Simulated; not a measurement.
# Li2Zn2P2, r2SCAN: a self-consistent calculation at fixed positions

Program: an electronic-structure code (development build), plane waves with its own PAW datasets. The cell is a known structure type with other elements put in, at an estimated volume, with no exact symmetry. It was generated, and needn't be a real material.

## Input

Lengths are in Å, energies in eV and positions fractional. Keys for the starting density, mixing and convergence are left out.

```yaml
crystal:
  lattice:
    - [-2.81399907, 5.53100187, 2.84215896]
    - [2.84318494, 0.03213203, 2.80708178]
    - [2.91714721, 2.83799114, -0.04183125]
  atoms:
    - { symbol: Li, position: [0.389825, 0.131991, 0.710425] }
    - { symbol: Li, position: [0.884632, 0.631392, 0.760809] }
    - { symbol: Zn, position: [0.169612, 0.347787, 0.211973] }
    - { symbol: Zn, position: [0.616094, 0.851058, 0.23136] }
    - { symbol: P, position: [0.02188, 0.013187, 0.943528] }
    - { symbol: P, position: [0.512386, 0.525735, 0.020631] }
kpoints:
  mp_grid: { grid: [3, 5, 5], shift: [0.5, 0.5, 0.5] }
magnetization:
  spin_polarized: false
scf:
  occupations: { method: cold, width: 0.0338 }
  lower_state_search: "off"
hamiltonian:
  pseudopotentials: { kind: paw }
  xc: r2scan
basis:
  ecutwfc: 500
```

## Result

- Free energy: -8582.9513 eV per cell, -1430.4919 eV per atom (its zero depends on the PAW datasets)
- Energy extrapolated to zero smearing: -8582.9513 eV per cell
- Valence electrons: 40
- k-points at the start of the run: 38
- Spin: not polarised

Electrons near each atom are the smooth valence density's integral over a sphere (radii in Å: Li 1.40, Zn 1.40, P 1.39). The spheres may overlap, only waves up to 11 Å⁻¹ are summed, and the values aren't ionic charges.

| Atom | Electrons |
|---|---|
| Li 1 | 3.21 |
| Li 2 | 3.02 |
| Zn 3 | 11.47 |
| Zn 4 | 11.50 |
| P 5 | 4.65 |
| P 6 | 4.98 |

Long-wave Fourier components of the smooth valence density, as the integral over the cell of the density times exp(-iG·r), in electrons:

| h k l | d, Å | Re | Im |
|---|---|---|---|
| 1 0 0 | 6.501 | -2.87 | -2.48 |
| 0 1 1 | 3.458 | -1.03 | 0.68 |
| 1 0 1 | 3.424 | -1.06 | 2.71 |
| 0 1 0 | 3.399 | 0.14 | 0.05 |
| 0 0 1 | 3.338 | 7.22 | -13.1 |
| 1 1 1 | 3.274 | 0.20 | 12.7 |
| 2 0 0 | 3.251 | 1.13 | -13.3 |
| 1 -1 0 | 3.225 | 8.75 | 12.8 |
| 1 -1 -1 | 2.871 | -14.8 | 7.14 |
| 1 1 0 | 2.836 | -16.5 | -1.12 |
| 2 0 1 | 2.793 | -16.1 | 0.62 |
| 1 0 -1 | 2.659 | 2.03 | -3.52 |
| 2 1 1 | 2.580 | 2.90 | -2.23 |
| 2 -1 0 | 2.556 | 2.04 | -5.00 |

This state isn't known to be the ground state.
